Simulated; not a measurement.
# Ni2HoSi2, PBE with spin-orbit coupling: a self-consistent calculation at fixed positions

Program: an electronic-structure code (development build), plane waves with its own PAW datasets. The cell matches entry 1537823 of the Crystallography Open Database, at 0.990 times its volume per atom.

## Input

Lengths are in Å, energies in eV and positions fractional. Keys for the starting density, mixing and convergence are left out.

```yaml
crystal:
  lattice:
    - [0.0, 3.924365, 0.0]
    - [3.924365, 0.0, 0.0]
    - [1.962183, 1.962183, -4.747007]
  atoms:
    - { symbol: Ni, position: [0.75, 0.25, 0.5], spin: 2, spin_axis: [0.35914, -0.92552, -0.12016] }
    - { symbol: Ni, position: [0.25, 0.75, 0.5], spin: 2, spin_axis: [0.35914, -0.92552, -0.12016] }
    - { symbol: Ho, position: [0.0, 0.0, 0.0], spin: 4, spin_axis: [0.35914, -0.92552, -0.12016] }
    - { symbol: Si, position: [0.39, 0.39, 0.22] }
    - { symbol: Si, position: [0.61, 0.61, 0.78] }
kpoints:
  mp_grid: { grid: [5, 5, 4], shift: [0.5, 0.5, 0.5] }
magnetization:
  noncollinear: true
  spin_orbit: true
scf:
  occupations: { method: methfessel_paxton, width: 0.1893 }
hamiltonian:
  pseudopotentials: { kind: paw_fr }
  xc: pbe
basis:
  ecutwfc: 420
```

## Result

- Free energy: -24287.5432 eV per cell, -4857.5086 eV per atom (its zero depends on the PAW datasets)
- Energy extrapolated to zero smearing: -24287.5446 eV per cell
- Valence electrons: 65
- k-points at the start of the run: 50
- Spin: spinor wavefunctions
- Total spin moment of the cell: about (2.4, 0.2, -2.4) μB

Electrons near each atom are the smooth valence density's integral over a sphere (radii in Å: Ni 1.38, Ho 1.40, Si 1.40). The spheres may overlap, only waves up to 11 Å⁻¹ are summed, and the values aren't ionic charges. The spin moments are the program's own, under a smooth weight round each atom that overlaps its neighbours', so an atom can show some of a neighbour's spin and they needn't add up to the total.

| Atom | Electrons | Spin moment (x, y, z), μB |
|---|---|---|
| Ni 1 | 17.91 | -0.01, 0.00, 0.01 |
| Ni 2 | 17.91 | -0.01, 0.00, 0.01 |
| Ho 3 | 18.96 | 2.42, 0.16, -2.37 |
| Si 4 | 3.94 | -0.01, 0.00, 0.01 |
| Si 5 | 3.94 | -0.01, 0.00, 0.01 |

Long-wave Fourier components of the smooth valence density, as its integral over the cell times exp(-iG·r), in electrons:

| h k l | d, Å | Re | Im |
|---|---|---|---|
| 0 0 1 | 4.747 | -13.8 | 0.00 |
| 0 1 1 | 3.627 | 12.5 | 0.00 |
| 1 0 1 | 3.627 | 12.5 | 0.00 |
| 0 1 0 | 3.627 | 12.5 | 0.00 |
| 1 0 0 | 3.627 | 12.5 | 0.00 |
| 1 -1 0 | 2.775 | -11.8 | 0.00 |
| 1 1 1 | 2.775 | -11.8 | 0.00 |
| 0 1 2 | 2.463 | 11.9 | 0.00 |
| 1 0 2 | 2.463 | 11.9 | 0.00 |
| 0 1 -1 | 2.463 | 11.9 | 0.00 |
| 1 0 -1 | 2.463 | 11.9 | 0.00 |
| 1 1 2 | 2.396 | 35.4 | 0.00 |
| 1 -1 1 | 2.396 | 35.3 | 0.00 |
| 1 -1 -1 | 2.396 | 35.3 | 0.00 |

This state isn't known to be the ground state. An open f shell has many self-consistent states, and a run often ends in a higher one.
